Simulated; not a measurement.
# S2Sn, r2SCAN: a self-consistent calculation at fixed positions

Program: an electronic-structure code (development build), plane waves with its own PAW datasets. The cell matches entry 7038069 of the Crystallography Open Database, at 0.970 times its volume per atom.

## Input

Lengths are in Å, energies in eV and positions fractional. Keys for the starting density, mixing and convergence are left out.

```yaml
crystal:
  lattice:
    - [1.792577, 3.104833, 0.0]
    - [-1.792577, 3.104833, 0.0]
    - [0.0, 0.0, 5.593295]
  atoms:
    - { symbol: S, position: [0.6667, 0.6666, 0.7435] }
    - { symbol: S, position: [0.3333, 0.3334, 0.2565] }
    - { symbol: Sn, position: [0.0, 0.0, 0.0] }
kpoints:
  mp_grid: { grid: [6, 6, 3], shift: [0.0, 0.0, 0.0] }
magnetization:
  spin_polarized: false
scf:
  occupations: { method: cold, width: 0.0244 }
  lower_state_search: "off"
hamiltonian:
  pseudopotentials: { kind: paw }
  xc: r2scan
basis:
  ecutwfc: 500
```

## Result

- Free energy: -7851.5728 eV per cell, -2617.1909 eV per atom (its zero depends on the PAW datasets)
- Energy extrapolated to zero smearing: -7851.5728 eV per cell
- Valence electrons: 26
- k-points at the start of the run: 34
- Spin: not polarised

Electrons near each atom are the smooth valence density's integral over a sphere (radii in Å: S 1.32, Sn 1.40). The spheres may overlap, only waves up to 11 Å⁻¹ are summed, and the values aren't ionic charges.

| Atom | Electrons |
|---|---|
| S 1 | 5.41 |
| S 2 | 5.41 |
| Sn 3 | 12.35 |

Long-wave Fourier components of the smooth valence density, as its integral over the cell times exp(-iG·r), in electrons:

| h k l | d, Å | Re | Im |
|---|---|---|---|
| 0 0 1 | 5.593 | 11.1 | 0.00 |
| 0 1 0 | 3.105 | 5.51 | 0.00 |
| 1 0 0 | 3.105 | 5.51 | 0.00 |
| 1 1 0 | 3.105 | 5.51 | 0.00 |
| 0 0 2 | 2.797 | 3.08 | 0.00 |
| 0 1 1 | 2.715 | 3.65 | 0.00 |
| 0 1 -1 | 2.715 | 11.3 | 0.00 |
| 1 0 1 | 2.715 | 3.65 | 0.00 |
| 1 0 -1 | 2.715 | 11.3 | 0.00 |
| 1 1 1 | 2.715 | 11.3 | 0.00 |
| 1 1 -1 | 2.715 | 3.65 | 0.00 |
| 0 1 2 | 2.078 | 6.47 | 0.00 |
| 0 1 -2 | 2.078 | 6.48 | 0.00 |
| 1 0 2 | 2.078 | 6.47 | 0.00 |

This state isn't known to be the ground state.
